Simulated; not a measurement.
# Se4Y4Cl4, a composed functional: a self-consistent calculation at fixed positions

Program: an electronic-structure code (development build), plane waves with its own PAW datasets. The cell is a known structure type with other elements put in, then strained and with its atoms displaced. It was generated, and needn't be a real material.

## Input

Lengths are in Å, energies in eV and positions fractional. Keys for the starting density, mixing and convergence are left out.

```yaml
crystal:
  lattice:
    - [10.847135, -0.064727, 0.212331]
    - [-0.041232, 6.810628, 0.176782]
    - [0.0874, 0.114233, 4.480334]
  atoms:
    - { symbol: Se, position: [0.41718, 0.226397, 0.239354] }
    - { symbol: Se, position: [0.579334, 0.761721, 0.738211] }
    - { symbol: Se, position: [0.91868, 0.270188, 0.225626] }
    - { symbol: Se, position: [0.078193, 0.735752, 0.75132] }
    - { symbol: "Y", position: [0.163882, 0.040954, 0.248584] }
    - { symbol: "Y", position: [0.834115, 0.96168, 0.753014] }
    - { symbol: "Y", position: [0.665331, 0.467349, 0.253145] }
    - { symbol: "Y", position: [0.333639, 0.522119, 0.752748] }
    - { symbol: Cl, position: [0.466603, 0.090836, 0.740166] }
    - { symbol: Cl, position: [0.527885, 0.903728, 0.248266] }
    - { symbol: Cl, position: [0.968653, 0.401454, 0.752417] }
    - { symbol: Cl, position: [0.025557, 0.595143, 0.246192] }
kpoints:
  mp_grid: { grid: [2, 3, 4], shift: [0.5, 0.0, 0.5] }
magnetization:
  spin_polarized: false
scf:
  occupations: { method: fermi_dirac }
  lower_state_search: "off"
hamiltonian:
  pseudopotentials: { kind: paw }
  xc: { exchange: { rpbe: 0.57, b88: 0.43 }, correlation: pbe }
basis:
  ecutwfc: 420
```

## Result

- Free energy: -41675.9510 eV per cell, -3472.9959 eV per atom (its zero depends on the PAW datasets)
- Energy extrapolated to zero smearing: -41675.7703 eV per cell
- Valence electrons: 136
- k-points at the start of the run: 12
- Spin: not polarised

Electrons near each atom are the smooth valence density's integral over a sphere (radii in Å: Se 1.40, Y 1.40, Cl 1.28). The spheres may overlap, only waves up to 11 Å⁻¹ are summed, and the values aren't ionic charges.

| Atom | Electrons |
|---|---|
| Se 1 | 15.07 |
| Se 2 | 15.05 |
| Se 3 | 15.11 |
| Se 4 | 15.06 |
| Y 5 | 8.68 |
| Y 6 | 8.67 |
| Y 7 | 8.68 |
| Y 8 | 8.68 |
| Cl 9 | 6.34 |
| Cl 10 | 6.34 |
| Cl 11 | 6.35 |
| Cl 12 | 6.35 |

Long-wave Fourier components of the smooth valence density, as its integral over the cell times exp(-iG·r), in electrons:

| h k l | d, Å | Re | Im |
|---|---|---|---|
| 1 0 0 | 10.840 | 0.25 | 0.01 |
| 0 1 0 | 6.803 | -0.04 | -0.48 |
| 1 -1 0 | 5.798 | -5.98 | -0.86 |
| 1 1 0 | 5.728 | -8.75 | -1.09 |
| 2 0 0 | 5.420 | 34.9 | 1.19 |
| 0 0 1 | 4.473 | 2.16 | 0.14 |
| 2 -1 0 | 4.268 | -42.7 | -1.10 |
| 2 1 0 | 4.212 | 43.1 | 1.86 |
| 1 0 1 | 4.194 | 2.36 | 0.02 |
| 1 0 -1 | 4.079 | 2.41 | -0.15 |
| 0 1 1 | 3.830 | -44.7 | -3.63 |
| 0 1 -1 | 3.652 | 43.1 | -2.81 |
| 1 1 1 | 3.641 | -20.4 | 0.91 |
| 3 0 0 | 3.613 | 0.77 | -0.10 |

This state isn't known to be the ground state.
